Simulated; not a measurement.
# Cr2S2, r2SCAN +U: a self-consistent calculation at fixed positions

Program: an electronic-structure code (development build), plane waves with its own PAW datasets. The cell matches entry 9008888 of the Crystallography Open Database, at 1.042 times its volume per atom.

## Input

Lengths are in Å, energies in eV and positions fractional. Keys for the starting density, mixing and convergence are left out.

```yaml
crystal:
  lattice:
    - [3.49591678, 0.0, 0.0]
    - [-1.74795839, 3.02755721, 0.0]
    - [0.0, 0.0, 5.83396321]
  atoms:
    - { symbol: Cr, position: [0.0, 0.0, 0.0], spin: 3.0 }
    - { symbol: Cr, position: [0.0, 0.0, 0.5], spin: -3.0 }
    - { symbol: S, position: [0.33333, 0.66667, 0.25], spin: 0.0 }
    - { symbol: S, position: [0.66666, 0.33333, 0.75], spin: 0.0 }
kpoints:
  mp_grid: { grid: [6, 6, 3], shift: [0.0, 0.0, 0.0] }
magnetization:
  spin_polarized: true
scf:
  occupations: { method: fermi_dirac, width: 0.0521 }
hamiltonian:
  pseudopotentials: { kind: paw }
  xc: r2scan
  hubbard:
    projectors: all-electron-ortho-atomic
    sites: [{ species: Cr, l: d, u_eff: 1.79 }]
basis:
  ecutwfc: 500
```

## Result

- Free energy: -8578.7354 eV per cell, -2144.6839 eV per atom (its zero depends on the PAW datasets)
- Energy extrapolated to zero smearing: -8578.7309 eV per cell
- Valence electrons: 40
- k-points at the start of the run: 56 (the crystal's symmetry wasn't imposed)
- Spin: collinear
- Total spin moment of the cell: about -8.0 μB

Electrons near each atom are the smooth valence density's integral over a sphere (radii in Å: Cr 1.40, S 1.32). The spheres may overlap, only waves up to 11 Å⁻¹ are summed, and the values aren't ionic charges. The spin moments are the program's own, from other spheres that don't overlap.

| Atom | Electrons | Spin moment, μB |
|---|---|---|
| Cr 1 | 13.29 | -3.59 |
| Cr 2 | 13.29 | -3.59 |
| S 3 | 5.60 | 0.08 |
| S 4 | 5.60 | 0.08 |

Long-wave Fourier components of the smooth valence density, as its integral over the cell times exp(-iG·r), in electrons:

| h k l | d, Å | Re | Im |
|---|---|---|---|
| 0 1 0 | 3.028 | 16.2 | 0.00 |
| 1 0 0 | 3.028 | 16.2 | 0.00 |
| 1 -1 0 | 3.028 | 16.2 | 0.00 |
| 0 0 2 | 2.917 | 13.4 | 0.00 |
| 0 1 1 | 2.687 | 3.73 | 0.00 |
| 0 1 -1 | 2.687 | -3.73 | 0.00 |
| 1 0 1 | 2.687 | -3.73 | 0.00 |
| 1 0 -1 | 2.687 | 3.73 | 0.00 |
| 1 -1 1 | 2.687 | 3.73 | 0.00 |
| 1 -1 -1 | 2.687 | -3.73 | 0.00 |
| 0 1 2 | 2.101 | 15.2 | 0.00 |
| 0 1 -2 | 2.101 | 15.2 | 0.00 |
| 1 0 2 | 2.101 | 15.2 | 0.00 |
| 1 0 -2 | 2.101 | 15.2 | 0.00 |

This state isn't known to be the ground state.
